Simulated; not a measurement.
# Cs2H4Li, PBE: a self-consistent calculation at fixed positions

Program: an electronic-structure code (development build), plane waves with its own PAW datasets. The cell is a known structure type with other elements put in, then strained and with its atoms displaced. It was generated, and needn't be a real material.

## Input

Lengths are in Å, energies in eV and positions fractional. Keys for the starting density, mixing and convergence are left out.

```yaml
crystal:
  lattice:
    - [0.011945, 4.380737, 0.027437]
    - [4.401625, 0.011945, 0.040263]
    - [2.138057, 2.149506, -7.384771]
  atoms:
    - { symbol: Cs, position: [0.312463, 0.347329, 0.298677] }
    - { symbol: Cs, position: [0.649266, 0.667156, 0.700006] }
    - { symbol: H, position: [0.478326, 0.988816, 0.012136] }
    - { symbol: H, position: [0.931107, 0.518434, 0.001121] }
    - { symbol: Li, position: [0.067135, 0.027526, 0.985469] }
    - { symbol: H, position: [0.097218, 0.162075, 0.751505] }
    - { symbol: H, position: [0.90537, 0.926439, 0.247442] }
kpoints:
  mp_grid: { grid: [4, 4, 3], shift: [0.5, 0.0, 0.0] }
magnetization:
  spin_polarized: false
scf:
  occupations: { method: fermi_dirac, width: 0.0823 }
  lower_state_search: "off"
hamiltonian:
  pseudopotentials: { kind: paw }
  xc: pbe
basis:
  ecutwfc: 420
```

## Result

- Free energy: -11608.8753 eV per cell, -1658.4108 eV per atom (its zero depends on the PAW datasets)
- Energy extrapolated to zero smearing: -11608.8411 eV per cell
- Valence electrons: 25
- k-points at the start of the run: 24
- Spin: not polarised

Electrons near each atom are the smooth valence density's integral over a sphere (radii in Å: Cs 1.40, H 0.66, Li 1.40). The spheres may overlap, only waves up to 11 Å⁻¹ are summed, and the values aren't ionic charges.

| Atom | Electrons |
|---|---|
| Cs 1 | 6.70 |
| Cs 2 | 6.69 |
| H 3 | 0.57 |
| H 4 | 0.55 |
| Li 5 | 2.76 |
| H 6 | 0.60 |
| H 7 | 0.58 |

Long-wave Fourier components of the smooth valence density, as its integral over the cell times exp(-iG·r), in electrons:

| h k l | d, Å | Re | Im |
|---|---|---|---|
| 0 0 1 | 7.417 | 0.38 | 0.14 |
| 0 1 0 | 4.240 | -1.77 | -0.36 |
| 1 0 0 | 4.215 | -1.30 | -1.26 |
| 0 1 1 | 4.198 | -2.81 | -0.14 |
| 1 0 1 | 4.187 | -3.52 | -1.19 |
| 0 0 2 | 3.709 | -5.05 | 0.16 |
| 0 1 -1 | 3.318 | 7.75 | -0.35 |
| 1 0 -1 | 3.299 | 7.60 | 0.02 |
| 1 0 2 | 3.259 | 6.73 | 0.71 |
| 0 1 2 | 3.258 | 7.27 | 0.15 |
| 1 1 1 | 3.113 | 8.03 | -1.22 |
| 1 -1 0 | 3.096 | 8.25 | 0.56 |
| 1 1 0 | 2.893 | -2.29 | -1.72 |
| 1 -1 1 | 2.862 | -1.21 | -0.93 |

This state isn't known to be the ground state.
